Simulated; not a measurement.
# Y2O2Cl2, PBE: a self-consistent calculation at fixed positions

Program: an electronic-structure code (development build), plane waves with its own PAW datasets. The cell matches entry 9009190 of the Crystallography Open Database, at 1.006 times its volume per atom.

## Input

Lengths are in Å, energies in eV and positions fractional. Keys for the starting density, mixing and convergence are left out.

```yaml
crystal:
  lattice:
    - [3.910206, 0.0, 0.0]
    - [0.0, 3.910206, 0.0]
    - [0.0, 0.0, 6.60918]
  atoms:
    - { symbol: "Y", position: [0.0, 0.5, 0.18] }
    - { symbol: "Y", position: [0.5, 0.0, 0.82] }
    - { symbol: O, position: [0.0, 0.0, 0.0] }
    - { symbol: O, position: [0.5, 0.5, 0.0] }
    - { symbol: Cl, position: [0.0, 0.5, 0.64] }
    - { symbol: Cl, position: [0.5, 0.0, 0.36] }
kpoints:
  mp_grid: { grid: [5, 5, 3], shift: [0.5, 0.5, 0.0] }
magnetization:
  spin_polarized: false
scf:
  occupations: { method: fermi_dirac, width: 0.025 }
  lower_state_search: "off"
hamiltonian:
  pseudopotentials: { kind: paw }
  xc: pbe
basis:
  ecutwfc: 420
```

## Result

- Free energy: -11004.4770 eV per cell, -1834.0795 eV per atom (its zero depends on the PAW datasets)
- Energy extrapolated to zero smearing: -11004.4770 eV per cell
- Valence electrons: 48
- k-points at the start of the run: 12
- Spin: not polarised

Electrons near each atom are the smooth valence density's integral over a sphere (radii in Å: Y 1.40, O 0.95, Cl 1.28). The spheres may overlap, only waves up to 11 Å⁻¹ are summed, and the values aren't ionic charges.

| Atom | Electrons |
|---|---|
| Y 1 | 8.90 |
| Y 2 | 8.90 |
| O 3 | 5.73 |
| O 4 | 5.73 |
| Cl 5 | 6.28 |
| Cl 6 | 6.28 |

Long-wave Fourier components of the smooth valence density, as its integral over the cell times exp(-iG·r), in electrons:

| h k l | d, Å | Re | Im |
|---|---|---|---|
| 0 0 1 | 6.609 | 11.5 | 0.00 |
| 0 1 1 | 3.365 | 0.00 | 4.36 |
| 0 1 -1 | 3.365 | 0.00 | -4.36 |
| 1 0 1 | 3.365 | 0.00 | -4.36 |
| 1 0 -1 | 3.365 | 0.00 | 4.36 |
| 0 0 2 | 3.305 | 0.92 | 0.00 |
| 1 1 0 | 2.765 | -7.12 | 0.00 |
| 1 -1 0 | 2.765 | -7.12 | 0.00 |
| 1 1 1 | 2.551 | 7.89 | 0.00 |
| 1 1 -1 | 2.551 | 7.89 | 0.00 |
| 1 -1 1 | 2.551 | 7.89 | 0.00 |
| 1 -1 -1 | 2.551 | 7.89 | 0.00 |
| 0 1 2 | 2.524 | 0.00 | 11.7 |
| 0 1 -2 | 2.524 | 0.00 | -11.7 |

This state isn't known to be the ground state.
